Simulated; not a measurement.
# Ga10Mn4, r2SCAN: a self-consistent calculation at fixed positions

Program: an electronic-structure code (development build), plane waves with its own PAW datasets. The cell matches entry 4107348 of the Crystallography Open Database, at 1.048 times its volume per atom.

## Input

Lengths are in Å, energies in eV and positions fractional. Keys for the starting density, mixing and convergence are left out.

```yaml
crystal:
  lattice:
    - [8.999111, 0.0, 0.0]
    - [0.0, 8.999111, 0.0]
    - [0.0, 0.0, 2.752251]
  atoms:
    - { symbol: Ga, position: [0.5, 0.0, 0.0] }
    - { symbol: Ga, position: [0.0, 0.5, 0.0] }
    - { symbol: Ga, position: [0.2046, 0.0635, 0.0] }
    - { symbol: Ga, position: [0.9365, 0.2046, 0.0] }
    - { symbol: Ga, position: [0.7954, 0.9365, 0.0] }
    - { symbol: Ga, position: [0.0635, 0.7954, 0.0] }
    - { symbol: Ga, position: [0.7046, 0.4365, 0.0] }
    - { symbol: Ga, position: [0.4365, 0.2954, 0.0] }
    - { symbol: Ga, position: [0.2954, 0.5635, 0.0] }
    - { symbol: Ga, position: [0.5635, 0.7046, 0.0] }
    - { symbol: Mn, position: [0.6782, 0.1782, 0.5] }
    - { symbol: Mn, position: [0.8218, 0.6782, 0.5] }
    - { symbol: Mn, position: [0.3218, 0.8218, 0.5] }
    - { symbol: Mn, position: [0.1782, 0.3218, 0.5] }
kpoints:
  mp_grid: { grid: [2, 2, 6], shift: [0.5, 0.5, 0.0] }
magnetization:
  spin_polarized: false
scf:
  occupations: { method: fermi_dirac }
  lower_state_search: "off"
hamiltonian:
  pseudopotentials: { kind: paw }
  xc: r2scan
basis:
  ecutwfc: 500
```

## Result

- Free energy: -53515.9013 eV per cell, -3822.5644 eV per atom (its zero depends on the PAW datasets)
- Energy extrapolated to zero smearing: -53515.6443 eV per cell
- Valence electrons: 190
- k-points at the start of the run: 4
- Spin: not polarised

Electrons near each atom are the smooth valence density's integral over a sphere (radii in Å: Ga 1.40, Mn 1.40). The spheres may overlap, only waves up to 11 Å⁻¹ are summed, and the values aren't ionic charges.

| Atom | Electrons |
|---|---|
| Ga 1 | 12.19 |
| Ga 2 | 12.19 |
| Ga 3 | 12.06 |
| Ga 4 | 12.06 |
| Ga 5 | 12.06 |
| Ga 6 | 12.06 |
| Ga 7 | 12.06 |
| Ga 8 | 12.06 |
| Ga 9 | 12.06 |
| Ga 10 | 12.06 |
| Mn 11 | 14.47 |
| Mn 12 | 14.47 |
| Mn 13 | 14.47 |
| Mn 14 | 14.47 |

Long-wave Fourier components of the smooth valence density, as its integral over the cell times exp(-iG·r), in electrons:

| h k l | d, Å | Re | Im |
|---|---|---|---|
| 1 1 0 | 6.363 | -9.53 | 0.00 |
| 1 -1 0 | 6.363 | -9.53 | 0.00 |
| 0 2 0 | 4.500 | -15.8 | 0.00 |
| 2 0 0 | 4.500 | -15.8 | 0.00 |
| 1 2 0 | 4.024 | 14.3 | 0.00 |
| 1 -2 0 | 4.024 | -14.3 | 0.00 |
| 2 1 0 | 4.024 | -14.3 | 0.00 |
| 2 -1 0 | 4.024 | 14.3 | 0.00 |
| 2 2 0 | 3.182 | -8.66 | 0.00 |
| 2 -2 0 | 3.182 | -8.66 | 0.00 |
| 1 3 0 | 2.846 | -21.4 | 0.00 |
| 1 -3 0 | 2.846 | -21.4 | 0.00 |
| 3 1 0 | 2.846 | -21.4 | 0.00 |
| 3 -1 0 | 2.846 | -21.4 | 0.00 |

This state isn't known to be the ground state.
